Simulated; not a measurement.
# Zr6In2, PBE: a self-consistent calculation at fixed positions

Program: an electronic-structure code (development build), plane waves with its own PAW datasets. The cell is strained, with displaced atoms. It was generated, and needn't be a real material.

## Input

Lengths are in Å, energies in eV and positions fractional. Keys for the starting density, mixing and convergence are left out.

```yaml
crystal:
  lattice:
    - [4.316235, -0.036491, -4.358999]
    - [-0.030206, 4.314294, 0.006285]
    - [4.305068, -0.02392, 4.347832]
  atoms:
    - { symbol: Zr, position: [0.279024, 0.511113, 0.726128] }
    - { symbol: Zr, position: [0.758958, 0.50542, 0.241514] }
    - { symbol: Zr, position: [0.029192, 0.957883, 0.503415] }
    - { symbol: Zr, position: [0.48975, 0.980287, 0.995499] }
    - { symbol: Zr, position: [0.230432, 0.493037, 0.252399] }
    - { symbol: Zr, position: [0.752207, 0.489183, 0.745847] }
    - { symbol: In, position: [0.984451, 0.989923, 0.001049] }
    - { symbol: In, position: [0.468232, 0.009976, 0.494174] }
kpoints:
  mp_grid: { grid: [3, 4, 3], shift: [0.5, 0.0, 0.5] }
magnetization:
  spin_polarized: false
scf:
  occupations: { method: fermi_dirac }
  lower_state_search: "off"
hamiltonian:
  pseudopotentials: { kind: paw }
  xc: pbe
basis:
  ecutwfc: 420
```

## Result

- Free energy: -36299.0445 eV per cell, -4537.3806 eV per atom (its zero depends on the PAW datasets)
- Energy extrapolated to zero smearing: -36298.9299 eV per cell
- Valence electrons: 98
- k-points at the start of the run: 19
- Spin: not polarised

Electrons near each atom are the smooth valence density's integral over a sphere (radii in Å: Zr 1.40, In 1.40). The spheres may overlap, only waves up to 11 Å⁻¹ are summed, and the values aren't ionic charges.

| Atom | Electrons |
|---|---|
| Zr 1 | 10.35 |
| Zr 2 | 10.21 |
| Zr 3 | 10.34 |
| Zr 4 | 10.21 |
| Zr 5 | 10.31 |
| Zr 6 | 10.20 |
| In 7 | 11.81 |
| In 8 | 11.89 |

Long-wave Fourier components of the smooth valence density, as its integral over the cell times exp(-iG·r), in electrons:

| h k l | d, Å | Re | Im |
|---|---|---|---|
| 1 0 0 | 6.134 | 0.14 | -3.39 |
| 0 0 1 | 6.118 | -1.37 | -0.09 |
| 1 0 -1 | 4.353 | 3.20 | 8.25 |
| 0 1 0 | 4.314 | 2.51 | 3.20 |
| 1 0 1 | 4.310 | 2.81 | 2.84 |
| 1 -1 0 | 3.549 | -0.90 | -4.65 |
| 0 1 -1 | 3.539 | 1.33 | -0.01 |
| 0 1 1 | 3.513 | 0.97 | 0.14 |
| 1 1 0 | 3.509 | 0.45 | -0.78 |
| 1 -1 1 | 3.071 | 3.68 | 5.10 |
| 1 -1 -1 | 3.069 | 3.59 | 3.12 |
| 2 0 0 | 3.067 | 2.79 | 4.61 |
| 1 1 -1 | 3.060 | 2.89 | -4.10 |
| 0 0 2 | 3.059 | 3.67 | -2.00 |

This state isn't known to be the ground state.
